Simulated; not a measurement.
# Li3NdIr2, PBE +U: a self-consistent calculation at fixed positions

Program: an electronic-structure code (development build), plane waves with its own PAW datasets. The cell is a known structure type with other elements put in, at an estimated volume. It was generated, and needn't be a real material.

## Input

Lengths are in Å, energies in eV and positions fractional. Keys for the starting density, mixing and convergence are left out.

```yaml
crystal:
  lattice:
    - [4.15675469, 0.0, 0.0]
    - [-2.07837784, 3.59985964, 0.0]
    - [0.0, 0.0, 6.66981927]
  atoms:
    - { symbol: Li, position: [0.3333, 0.6667, 0.646] }
    - { symbol: Li, position: [0.6667, 0.3333, 0.354] }
    - { symbol: Li, position: [0.0, 0.0, 0.5] }
    - { symbol: Nd, position: [0.0, 0.0, 0.0] }
    - { symbol: Ir, position: [0.3333, 0.6667, 0.25575] }
    - { symbol: Ir, position: [0.6667, 0.3333, 0.74425] }
kpoints:
  mp_grid: { grid: [5, 5, 3], shift: [0.0, 0.0, 0.5] }
magnetization:
  spin_polarized: true
scf:
  occupations: { method: fermi_dirac, width: 0.0129 }
hamiltonian:
  pseudopotentials: { kind: paw }
  xc: pbe
  hubbard:
    projectors: all-electron-ortho-atomic
    sites: [{ species: Nd, l: f, u_eff: 6.05 }]
basis:
  ecutwfc: 420
```

## Result

- Free energy: -31815.6350 eV per cell, -5302.6058 eV per atom (its zero depends on the PAW datasets)
- Energy extrapolated to zero smearing: -31815.6350 eV per cell
- Valence electrons: 57
- k-points at the start of the run: 24
- Spin: collinear
- Total spin moment of the cell: about 3.0 μB

Electrons near each atom are the smooth valence density's integral over a sphere (radii in Å: Li 1.40, Nd 1.40, Ir 1.40). The spheres may overlap, only waves up to 11 Å⁻¹ are summed, and the values aren't ionic charges. The spin moments are the program's own, from other spheres that don't overlap.

| Atom | Electrons | Spin moment, μB |
|---|---|---|
| Li 1 | 3.27 | 0.00 |
| Li 2 | 3.27 | 0.00 |
| Li 3 | 2.86 | 0.01 |
| Nd 4 | 11.58 | 3.01 |
| Ir 5 | 15.96 | -0.07 |
| Ir 6 | 15.96 | -0.07 |

Eigenvalues of the Hubbard occupation matrices (spin up; spin down):

- Nd 4 4f: 0.01 0.01 0.01 0.01 1.00 1.00 1.00; 0.00 0.01 0.01 0.01 0.01 0.01 0.01

Long-wave Fourier components of the smooth valence density, as its integral over the cell times exp(-iG·r), in electrons:

| h k l | d, Å | Re | Im |
|---|---|---|---|
| 0 0 1 | 6.670 | 4.72 | 0.00 |
| 0 1 0 | 3.600 | -3.76 | 0.00 |
| 1 0 0 | 3.600 | -3.76 | 0.00 |
| 1 -1 0 | 3.600 | -3.78 | 0.00 |
| 0 0 2 | 3.335 | -13.7 | 0.00 |
| 0 1 1 | 3.168 | 22.2 | 0.00 |
| 0 1 -1 | 3.168 | -9.00 | 0.00 |
| 1 0 1 | 3.168 | -9.00 | 0.00 |
| 1 0 -1 | 3.168 | 22.2 | 0.00 |
| 1 -1 1 | 3.168 | 22.2 | 0.00 |
| 1 -1 -1 | 3.168 | -8.99 | 0.00 |
| 0 1 2 | 2.446 | 16.6 | 0.00 |
| 0 1 -2 | 2.446 | 12.9 | 0.00 |
| 1 0 2 | 2.446 | 12.9 | 0.00 |

This state isn't known to be the ground state. An open f shell has many self-consistent states, and a run often ends in a higher one.
